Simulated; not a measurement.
# Na4PtI2, r2SCAN: a self-consistent calculation at fixed positions

Program: an electronic-structure code (development build), plane waves with its own PAW datasets. The cell is a known structure type with other elements put in, then strained and with its atoms displaced. It was generated, and needn't be a real material.

## Input

Lengths are in Å, energies in eV and positions fractional. Keys for the starting density, mixing and convergence are left out.

```yaml
crystal:
  lattice:
    - [-0.000961, 4.802874, 0.001877]
    - [4.79563, -0.000961, 0.000563]
    - [2.396371, 2.397743, -8.185341]
  atoms:
    - { symbol: Na, position: [0.506143, 0.994626, 0.993186] }
    - { symbol: Na, position: [0.015262, 0.501377, 0.988078] }
    - { symbol: Na, position: [0.144468, 0.119712, 0.71317] }
    - { symbol: Na, position: [0.85816, 0.856018, 0.291658] }
    - { symbol: Pt, position: [0.028228, 0.020613, 0.998537] }
    - { symbol: I, position: [0.355406, 0.340723, 0.298723] }
    - { symbol: I, position: [0.652514, 0.652358, 0.695416] }
kpoints:
  mp_grid: { grid: [4, 4, 3], shift: [0.0, 0.5, 0.5] }
magnetization:
  spin_polarized: false
scf:
  occupations: { method: fermi_dirac, width: 0.0993 }
  lower_state_search: "off"
hamiltonian:
  pseudopotentials: { kind: paw }
  xc: r2scan
basis:
  ecutwfc: 500
```

## Result

- Free energy: -33550.5875 eV per cell, -4792.9411 eV per atom (its zero depends on the PAW datasets)
- Energy extrapolated to zero smearing: -33550.5875 eV per cell
- Valence electrons: 88
- k-points at the start of the run: 24
- Spin: not polarised

Electrons near each atom are the smooth valence density's integral over a sphere (radii in Å: Na 1.40, Pt 1.40, I 1.40). The spheres may overlap, only waves up to 11 Å⁻¹ are summed, and the values aren't ionic charges.

| Atom | Electrons |
|---|---|
| Na 1 | 8.72 |
| Na 2 | 8.72 |
| Na 3 | 8.46 |
| Na 4 | 8.40 |
| Pt 5 | 17.39 |
| I 6 | 15.12 |
| I 7 | 15.13 |

Long-wave Fourier components of the smooth valence density, as its integral over the cell times exp(-iG·r), in electrons:

| h k l | d, Å | Re | Im |
|---|---|---|---|
| 0 0 1 | 8.187 | 19.7 | 1.02 |
| 1 0 0 | 4.610 | 8.00 | -2.71 |
| 1 0 1 | 4.608 | 8.45 | -2.76 |
| 0 1 0 | 4.603 | 9.93 | -1.11 |
| 0 1 1 | 4.602 | 6.67 | -1.80 |
| 0 0 2 | 4.093 | -4.50 | 1.67 |
| 1 0 -1 | 3.607 | 21.9 | -4.07 |
| 1 0 2 | 3.604 | 22.2 | -1.19 |
| 0 1 -1 | 3.603 | 23.0 | -2.31 |
| 0 1 2 | 3.602 | 21.6 | -0.87 |
| 1 -1 0 | 3.394 | 34.6 | -1.70 |
| 1 1 1 | 3.393 | 34.1 | -2.57 |
| 1 -1 -1 | 3.136 | -11.8 | 1.86 |
| 1 1 0 | 3.135 | -11.6 | -2.83 |

This state isn't known to be the ground state.
